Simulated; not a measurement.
# Na3O3C3N3, LDA: a self-consistent calculation at fixed positions

Program: an electronic-structure code (development build), plane waves with its own PAW datasets. The cell is a slab in vacuum. It was generated, and needn't be a real material.

## Input

Lengths are in Å, energies in eV and positions fractional. Keys for the starting density, mixing and convergence are left out.

```yaml
crystal:
  lattice:
    - [3.663749, 0.0, 0.0]
    - [-1.559626, -5.093594, 0.0]
    - [0.0, 0.0, 24.82862822]
  atoms:
    - { symbol: Na, position: [0.129362, 0.611026, 0.4109798] }
    - { symbol: Na, position: [0.675794, 0.748742, 0.5329704] }
    - { symbol: Na, position: [0.211255, 0.884499, 0.65765326] }
    - { symbol: O, position: [0.744826, 0.808787, 0.36144342] }
    - { symbol: O, position: [0.291486, 0.953561, 0.48524408] }
    - { symbol: O, position: [0.836997, 0.091871, 0.60431731] }
    - { symbol: C, position: [0.857616, 0.016137, 0.35375873] }
    - { symbol: C, position: [0.395378, 0.165913, 0.4766905] }
    - { symbol: C, position: [0.939603, 0.310255, 0.59576455] }
    - { symbol: "N", position: [0.97677, 0.254257, 0.34234674] }
    - { symbol: "N", position: [0.520765, 0.396328, 0.46212107] }
    - { symbol: "N", position: [0.048545, 0.540167, 0.58621165] }
kpoints:
  mp_grid: { grid: [5, 4, 1], shift: [0.5, 0.5, 0.0] }
magnetization:
  spin_polarized: false
scf:
  occupations: { method: fermi_dirac }
  lower_state_search: "off"
hamiltonian:
  pseudopotentials: { kind: paw }
  xc: lda
efield:
  axis: 3
  dipole_correction: true
basis:
  ecutwfc: 420
```

## Result

- Free energy: -7914.0421 eV per cell, -659.5035 eV per atom (its zero depends on the PAW datasets)
- Energy extrapolated to zero smearing: -7913.9839 eV per cell
- Valence electrons: 72
- k-points at the start of the run: 10
- Spin: not polarised

Electrons near each atom are the smooth valence density's integral over a sphere (radii in Å: Na 1.40, O 0.95, C 1.06, N 1.02). The spheres may overlap, only waves up to 11 Å⁻¹ are summed, and the values aren't ionic charges.

| Atom | Electrons |
|---|---|
| Na 1 | 8.32 |
| Na 2 | 8.34 |
| Na 3 | 8.21 |
| O 4 | 6.21 |
| O 5 | 6.19 |
| O 6 | 6.13 |
| C 7 | 6.06 |
| C 8 | 5.98 |
| C 9 | 5.94 |
| N 10 | 5.07 |
| N 11 | 5.21 |
| N 12 | 5.30 |

Long-wave Fourier components of the smooth valence density, as the integral over the cell of the density times exp(-iG·r), in electrons:

| h k l | d, Å | Re | Im |
|---|---|---|---|
| 0 0 1 | 24.829 | -57.1 | -1.27 |
| 0 0 2 | 12.414 | 23.4 | 1.23 |
| 0 0 3 | 8.276 | 6.23 | 0.32 |
| 0 0 4 | 6.207 | -15.6 | -1.99 |
| 0 1 0 | 5.094 | 6.52 | 9.66 |
| 0 1 1 | 4.990 | -4.53 | -3.55 |
| 0 1 -1 | 4.990 | -1.46 | -12.2 |
| 0 0 5 | 4.966 | 6.44 | 1.86 |
| 0 1 2 | 4.712 | -3.78 | -2.05 |
| 0 1 -2 | 4.712 | -4.06 | 9.43 |
| 0 1 3 | 4.338 | 9.59 | 3.87 |
| 0 1 -3 | 4.338 | 3.86 | -3.79 |
| 0 0 6 | 4.138 | 6.96 | 0.55 |
| 0 1 4 | 3.938 | -3.91 | -1.60 |

This state isn't known to be the ground state.
